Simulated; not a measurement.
# S2LiNb, LDA with spin-orbit coupling: a self-consistent calculation at fixed positions

Program: an electronic-structure code (development build), plane waves with its own PAW datasets. The cell is a known structure type with other elements put in, at an estimated volume. It was generated, and needn't be a real material.

## Input

Lengths are in Å, energies in eV and positions fractional. Keys for the starting density, mixing and convergence are left out.

```yaml
crystal:
  lattice:
    - [3.438666, 0.0, 0.0]
    - [-1.719333, 2.977977, 0.0]
    - [0.0, 0.0, 6.244084]
  atoms:
    - { symbol: S, position: [0.3333, 0.6667, 0.235] }
    - { symbol: S, position: [0.6667, 0.3333, 0.765] }
    - { symbol: Li, position: [0.0, 0.0, 0.5] }
    - { symbol: Nb, position: [0.0, 0.0, 0.0], spin: 1, spin_axis: [0.0, 0.0, 1.0] }
kpoints:
  mp_grid: { grid: [6, 6, 3], shift: [0.0, 0.0, 0.5] }
magnetization:
  noncollinear: true
  spin_orbit: true
scf:
  occupations: { method: fermi_dirac }
hamiltonian:
  pseudopotentials: { kind: paw_fr }
  xc: lda
basis:
  ecutwfc: 420
```

## Result

- Free energy: -6389.3844 eV per cell, -1597.3461 eV per atom (its zero depends on the PAW datasets)
- Energy extrapolated to zero smearing: -6389.3655 eV per cell
- Valence electrons: 28
- k-points at the start of the run: 34
- Spin: spinor wavefunctions, with every site's spin moment under 0.01 μB

Electrons near each atom are the smooth valence density's integral over a sphere (radii in Å: S 1.32, Li 1.40, Nb 1.40). The spheres may overlap, only waves up to 11 Å⁻¹ are summed, and the values aren't ionic charges.

| Atom | Electrons |
|---|---|
| S 1 | 5.55 |
| S 2 | 5.55 |
| Li 3 | 2.81 |
| Nb 4 | 11.55 |

Long-wave Fourier components of the smooth valence density, as the integral over the cell of the density times exp(-iG·r), in electrons:

| h k l | d, Å | Re | Im |
|---|---|---|---|
| 0 0 1 | 6.244 | 9.31 | 0.00 |
| 0 0 2 | 3.122 | 3.34 | 0.00 |
| 0 1 0 | 2.978 | 5.97 | 0.00 |
| 1 0 0 | 2.978 | 5.97 | 0.00 |
| 1 -1 0 | 2.978 | 5.97 | 0.00 |
| 0 1 1 | 2.688 | 7.67 | 0.00 |
| 0 1 -1 | 2.688 | 0.33 | 0.00 |
| 1 0 1 | 2.688 | 0.33 | 0.00 |
| 1 0 -1 | 2.688 | 7.67 | 0.00 |
| 1 -1 1 | 2.688 | 7.66 | 0.00 |
| 1 -1 -1 | 2.688 | 0.33 | 0.00 |
| 0 1 2 | 2.155 | 7.21 | 0.00 |
| 0 1 -2 | 2.155 | 6.46 | 0.00 |
| 1 0 2 | 2.155 | 6.46 | 0.00 |

This state isn't known to be the ground state.
